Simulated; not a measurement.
# GdGa2, a composed functional: a self-consistent calculation at fixed positions

Program: an electronic-structure code (development build), plane waves with its own PAW datasets. The cell is a known structure type with other elements put in, then strained and with its atoms displaced. It was generated, and needn't be a real material.

## Input

Lengths are in Å, energies in eV and positions fractional. Keys for the starting density, mixing and convergence are left out.

```yaml
crystal:
  lattice:
    - [2.123151, 3.747709, 0.126367]
    - [-2.298517, 3.848956, 0.082553]
    - [0.041941, 0.115465, 4.300072]
  atoms:
    - { symbol: Gd, position: [0.970293, 0.000172, 0.068379], spin: 7.0 }
    - { symbol: Ga, position: [0.297514, 0.361815, 0.605977] }
    - { symbol: Ga, position: [0.659304, 0.747911, 0.486696] }
kpoints:
  mp_grid: { grid: [3, 3, 3], shift: [0, 0, 0] }
magnetization:
  spin_polarized: true
scf:
  occupations: { method: methfessel_paxton, width: 0.0393 }
hamiltonian:
  pseudopotentials: { kind: paw }
  xc: { exchange: pbe, correlation: pbe, exx: { coeff: 0.115 } }
basis:
  ecutwfc: 420
```

## Result

The hybrid ran on the mesh above. Its free energy and density were then corrected to a 5×5×4 mesh, by adding the change that a PBE run showed between the two meshes.

- Free energy: -16900.4698 eV per cell, -5633.4899 eV per atom (its zero depends on the PAW datasets)
- Valence electrons: 44
- k-points at the start of the run: 14
- Spin: collinear
- Total spin moment of the cell: about 7.2 μB

Electrons near each atom are the smooth valence density's integral over a sphere (radii in Å: Gd 1.40, Ga 1.40). The spheres may overlap, only waves up to 11 Å⁻¹ are summed, and the values aren't ionic charges. The spin moments are the program's own, from other spheres that don't overlap.

| Atom | Electrons | Spin moment, μB |
|---|---|---|
| Gd 1 | 15.60 | 7.07 |
| Ga 2 | 12.07 | 0.00 |
| Ga 3 | 12.15 | 0.01 |

Long-wave Fourier components of the smooth valence density, as its integral over the cell times exp(-iG·r), in electrons:

| h k l | d, Å | Re | Im |
|---|---|---|---|
| 0 0 1 | 4.295 | -6.99 | 0.16 |
| 0 1 0 | 3.897 | 5.69 | 2.46 |
| 1 1 0 | 3.791 | -1.98 | 5.27 |
| 1 0 0 | 3.741 | 3.50 | 1.12 |
| 1 1 1 | 2.923 | 16.0 | -5.79 |
| 0 1 1 | 2.899 | 18.7 | -11.3 |
| 1 0 1 | 2.887 | 22.4 | -4.41 |
| 0 1 -1 | 2.873 | 8.65 | 4.14 |
| 1 1 -1 | 2.768 | 23.6 | 6.76 |
| 1 0 -1 | 2.760 | 8.67 | 5.92 |
| 1 2 0 | 2.239 | 19.1 | -5.81 |
| 1 -1 0 | 2.209 | 20.5 | 8.23 |
| 2 1 0 | 2.151 | 20.4 | 1.62 |
| 0 0 2 | 2.147 | 13.6 | -11.3 |

This state isn't known to be the ground state.
